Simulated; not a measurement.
# Cr4S8Cd2, PBE: a self-consistent calculation at fixed positions

Program: an electronic-structure code (development build), plane waves with its own PAW datasets. The cell is strained, with displaced atoms. It was generated, and needn't be a real material.

## Input

Lengths are in Å, energies in eV and positions fractional. Keys for the starting density, mixing and convergence are left out.

```yaml
crystal:
  lattice:
    - [0.127235, 5.171614, 5.046252]
    - [4.957872, 0.081852, 5.091636]
    - [4.995854, 5.254979, 0.04387]
  atoms:
    - { symbol: Cr, position: [0.599438, 0.671724, 0.615142] }
    - { symbol: Cr, position: [0.125164, 0.623269, 0.611852] }
    - { symbol: Cr, position: [0.643223, 0.645727, 0.11491] }
    - { symbol: Cr, position: [0.656838, 0.112615, 0.602866] }
    - { symbol: S, position: [0.386471, 0.392101, 0.394593] }
    - { symbol: S, position: [0.436915, 0.853571, 0.860964] }
    - { symbol: S, position: [0.394441, 0.386724, 0.807696] }
    - { symbol: S, position: [0.871706, 0.416418, 0.847097] }
    - { symbol: S, position: [0.837046, 0.386193, 0.402638] }
    - { symbol: S, position: [0.835217, 0.908461, 0.850141] }
    - { symbol: S, position: [0.382736, 0.855215, 0.38367] }
    - { symbol: S, position: [0.867335, 0.840726, 0.414853] }
    - { symbol: Cd, position: [0.98522, 0.003172, 0.009028] }
    - { symbol: Cd, position: [0.237484, 0.246542, 0.263949] }
kpoints:
  mp_grid: { grid: [3, 3, 3], shift: [0.0, 0.0, 0.5] }
magnetization:
  spin_polarized: false
scf:
  occupations: { method: fermi_dirac }
  lower_state_search: "off"
hamiltonian:
  pseudopotentials: { kind: paw }
  xc: pbe
basis:
  ecutwfc: 420
```

## Result

- Free energy: -37240.4211 eV per cell, -2660.0301 eV per atom (its zero depends on the PAW datasets)
- Energy extrapolated to zero smearing: -37240.0619 eV per cell
- Valence electrons: 144
- k-points at the start of the run: 14
- Spin: not polarised

Electrons near each atom are the smooth valence density's integral over a sphere (radii in Å: Cr 1.40, S 1.32, Cd 1.40). The spheres may overlap, only waves up to 11 Å⁻¹ are summed, and the values aren't ionic charges.

| Atom | Electrons |
|---|---|
| Cr 1 | 13.68 |
| Cr 2 | 13.59 |
| Cr 3 | 13.39 |
| Cr 4 | 13.73 |
| S 5 | 5.44 |
| S 6 | 5.52 |
| S 7 | 5.37 |
| S 8 | 5.42 |
| S 9 | 5.51 |
| S 10 | 5.52 |
| S 11 | 5.56 |
| S 12 | 5.61 |
| Cd 13 | 18.93 |
| Cd 14 | 19.03 |

Long-wave Fourier components of the smooth valence density, as its integral over the cell times exp(-iG·r), in electrons:

| h k l | d, Å | Re | Im |
|---|---|---|---|
| 1 1 1 | 5.919 | -3.20 | -2.56 |
| 0 0 1 | 5.848 | -8.27 | 1.51 |
| 0 1 0 | 5.792 | 2.51 | 5.77 |
| 1 0 0 | 5.721 | -0.72 | 6.49 |
| 1 0 1 | 5.170 | -0.43 | 0.96 |
| 1 1 0 | 5.046 | -3.88 | -0.06 |
| 0 1 1 | 4.911 | -0.73 | -0.20 |
| 1 1 2 | 3.620 | 30.8 | 1.38 |
| 0 1 -1 | 3.613 | 30.1 | 0.76 |
| 2 1 1 | 3.610 | 30.3 | -2.73 |
| 1 2 1 | 3.551 | 30.1 | 4.01 |
| 1 -1 0 | 3.504 | 29.0 | 11.3 |
| 1 0 -1 | 3.488 | 29.7 | 5.84 |
| 2 1 2 | 3.130 | 27.3 | -24.6 |

This state isn't known to be the ground state.
